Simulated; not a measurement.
# Sc6CoTe2, ωPBEh: a self-consistent calculation at fixed positions

Program: an electronic-structure code (development build), plane waves with its own PAW datasets. The cell is a known structure type with other elements put in, at an estimated volume. It was generated, and needn't be a real material.

## Input

Lengths are in Å, energies in eV and positions fractional. Keys for the starting density, mixing and convergence are left out.

```yaml
crystal:
  lattice:
    - [3.883474, 6.726369, 0.0]
    - [-3.883474, 6.726369, 0.0]
    - [0.0, 0.0, 3.86224]
  atoms:
    - { symbol: Sc, position: [0.242, 0.758, 0.0] }
    - { symbol: Sc, position: [0.758, 0.0, 0.0] }
    - { symbol: Sc, position: [0.0, 0.242, 0.0] }
    - { symbol: Sc, position: [0.6068, 0.3932, 0.5] }
    - { symbol: Sc, position: [0.3932, 0.0, 0.5] }
    - { symbol: Sc, position: [0.0, 0.6068, 0.5] }
    - { symbol: Co, position: [0.0, 0.0, 0.5] }
    - { symbol: Te, position: [0.3333, 0.3334, 0.0] }
    - { symbol: Te, position: [0.6667, 0.6666, 0.0] }
kpoints:
  mp_grid: { grid: [2, 2, 3], shift: [0, 0, 0] }
magnetization:
  spin_polarized: false
scf:
  occupations: { method: fermi_dirac }
hamiltonian:
  pseudopotentials: { kind: paw }
  xc: wpbeh
basis:
  ecutwfc: 420
```

## Result

The hybrid ran on the mesh above. Its free energy and density were then corrected to a 3×3×5 mesh, by adding the change that a PBE run showed between the two meshes.

- Free energy: -31912.7103 eV per cell, -3545.8567 eV per atom (its zero depends on the PAW datasets)
- Valence electrons: 115
- k-points at the start of the run: 6
- Spin: not polarised

Electrons near each atom are the smooth valence density's integral over a sphere (radii in Å: Sc 1.40, Co 1.39, Te 1.40). The spheres may overlap, only waves up to 11 Å⁻¹ are summed, and the values aren't ionic charges.

| Atom | Electrons |
|---|---|
| Sc 1 | 9.48 |
| Sc 2 | 9.48 |
| Sc 3 | 9.48 |
| Sc 4 | 9.39 |
| Sc 5 | 9.39 |
| Sc 6 | 9.39 |
| Co 7 | 16.66 |
| Te 8 | 14.28 |
| Te 9 | 14.28 |

Long-wave Fourier components of the smooth valence density, as its integral over the cell times exp(-iG·r), in electrons:

| h k l | d, Å | Re | Im |
|---|---|---|---|
| 0 1 0 | 6.726 | 7.10 | 0.00 |
| 1 0 0 | 6.726 | 7.11 | 0.00 |
| 1 1 0 | 6.726 | 7.11 | 0.00 |
| 1 2 0 | 3.884 | 19.9 | -2.45 |
| 1 -1 0 | 3.884 | 19.9 | -2.45 |
| 2 1 0 | 3.884 | 19.9 | 2.45 |
| 0 0 1 | 3.862 | 8.35 | 0.00 |
| 0 2 0 | 3.363 | 6.12 | 0.00 |
| 2 0 0 | 3.363 | 6.10 | 0.00 |
| 2 2 0 | 3.363 | 6.10 | 0.00 |
| 0 1 1 | 3.349 | -12.2 | 0.00 |
| 0 1 -1 | 3.349 | -12.2 | 0.00 |
| 1 0 1 | 3.349 | -12.2 | 0.00 |
| 1 0 -1 | 3.349 | -12.2 | 0.00 |

This state isn't known to be the ground state.
